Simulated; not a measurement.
# Sr2ZnN2, r2SCAN: a self-consistent calculation at fixed positions

Program: an electronic-structure code (development build), plane waves with its own PAW datasets. The cell is strained, with displaced atoms. It was generated, and needn't be a real material.

## Input

Lengths are in Å, energies in eV and positions fractional. Keys for the starting density, mixing and convergence are left out.

```yaml
crystal:
  lattice:
    - [0.022102, 3.914786, -0.02535]
    - [3.997609, 0.022102, -0.030349]
    - [2.060748, 2.010955, -6.656312]
  atoms:
    - { symbol: Sr, position: [0.364079, 0.387768, 0.316178] }
    - { symbol: Sr, position: [0.608324, 0.661901, 0.685269] }
    - { symbol: Zn, position: [0.98399, 0.012763, 0.016439] }
    - { symbol: "N", position: [0.089244, 0.139277, 0.738867] }
    - { symbol: "N", position: [0.845812, 0.906498, 0.278409] }
kpoints:
  mp_grid: { grid: [5, 5, 3], shift: [0.0, 0.0, 0.0] }
magnetization:
  spin_polarized: false
scf:
  occupations: { method: fermi_dirac }
  lower_state_search: "off"
hamiltonian:
  pseudopotentials: { kind: paw }
  xc: r2scan
basis:
  ecutwfc: 500
```

## Result

- Free energy: -11208.7291 eV per cell, -2241.7458 eV per atom (its zero depends on the PAW datasets)
- Energy extrapolated to zero smearing: -11208.7287 eV per cell
- Valence electrons: 42
- k-points at the start of the run: 38
- Spin: not polarised

Electrons near each atom are the smooth valence density's integral over a sphere (radii in Å: Sr 1.40, Zn 1.40, N 1.02). The spheres may overlap, only waves up to 11 Å⁻¹ are summed, and the values aren't ionic charges.

| Atom | Electrons |
|---|---|
| Sr 1 | 8.03 |
| Sr 2 | 8.03 |
| Zn 3 | 12.16 |
| N 4 | 4.73 |
| N 5 | 4.83 |

Long-wave Fourier components of the smooth valence density, as the integral over the cell of the density times exp(-iG·r), in electrons:

| h k l | d, Å | Re | Im |
|---|---|---|---|
| 0 0 1 | 6.628 | 3.13 | -1.00 |
| 0 1 1 | 3.843 | 8.93 | -1.86 |
| 0 1 0 | 3.811 | 8.03 | -0.45 |
| 1 0 1 | 3.767 | 10.3 | 0.38 |
| 1 0 0 | 3.741 | 6.88 | 1.44 |
| 0 0 2 | 3.314 | -6.12 | -0.91 |
| 0 1 2 | 2.987 | 11.1 | -2.34 |
| 1 0 2 | 2.949 | 11.4 | -0.75 |
| 0 1 -1 | 2.942 | 11.7 | -0.64 |
| 1 0 -1 | 2.912 | 11.2 | 1.08 |
| 1 1 1 | 2.812 | 22.5 | -1.22 |
| 1 -1 0 | 2.781 | 22.1 | 5.67 |
| 1 1 2 | 2.607 | 0.23 | -0.94 |
| 1 1 0 | 2.571 | 7.50 | 0.24 |

This state isn't known to be the ground state.
